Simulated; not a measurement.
# Nb, r2SCANh: a self-consistent calculation at fixed positions

Program: an electronic-structure code (development build), plane waves with its own PAW datasets. The system is an isolated atom, molecule or cluster in a periodic box.

## Input

Lengths are in Å, energies in eV and positions fractional. Keys for the starting density, mixing and convergence are left out.

```yaml
crystal:
  lattice:
    - [9.374242, 0.0, 0.0]
    - [0.0, 9.637012, 0.0]
    - [0.0, 0.0, 9.879614]
  atoms:
    - { symbol: Nb, position: [0.5, 0.5, 0.5], spin: 5.0 }
kpoints:
  mp_grid: { grid: [1, 1, 1], shift: [0, 0, 0] }
magnetization:
  spin_polarized: true
scf:
  occupations: { method: gaussian, width: 0.0147 }
hamiltonian:
  pseudopotentials: { kind: paw }
  xc: r2scanh
basis:
  ecutwfc: 500
```

## Result

- Free energy: -4557.0661 eV per cell, -4557.0661 eV per atom (its zero depends on the PAW datasets)
- Valence electrons: 13
- Spin: collinear
- Total spin moment of the cell: about 5.0 μB

Electrons near each atom are the smooth valence density's integral over a sphere (radii in Å: Nb 1.40). The spheres may overlap, only waves up to 11 Å⁻¹ are summed, and the values aren't ionic charges. The spin moments are the program's own, from other spheres that don't overlap.

| Atom | Electrons | Spin moment, μB |
|---|---|---|
| Nb 1 | 11.11 | 4.99 |

Long-wave Fourier components of the smooth valence density, as its integral over the cell times exp(-iG·r), in electrons:

| h k l | d, Å | Re | Im |
|---|---|---|---|
| 0 0 1 | 9.880 | -12.1 | 0.00 |
| 0 1 0 | 9.637 | -12.0 | 0.00 |
| 1 0 0 | 9.374 | -12.0 | 0.00 |
| 0 1 1 | 6.899 | 11.2 | 0.00 |
| 0 1 -1 | 6.899 | 11.2 | 0.00 |
| 1 0 1 | 6.800 | 11.3 | 0.00 |
| 1 0 -1 | 6.800 | 11.1 | 0.00 |
| 1 1 0 | 6.720 | 11.1 | 0.00 |
| 1 -1 0 | 6.720 | 11.1 | 0.00 |
| 1 1 1 | 5.556 | -10.5 | 0.00 |
| 1 1 -1 | 5.556 | -10.4 | 0.00 |
| 1 -1 1 | 5.556 | -10.5 | 0.00 |
| 1 -1 -1 | 5.556 | -10.4 | 0.00 |
| 0 0 2 | 4.940 | 10.0 | 0.00 |

This state isn't known to be the ground state.
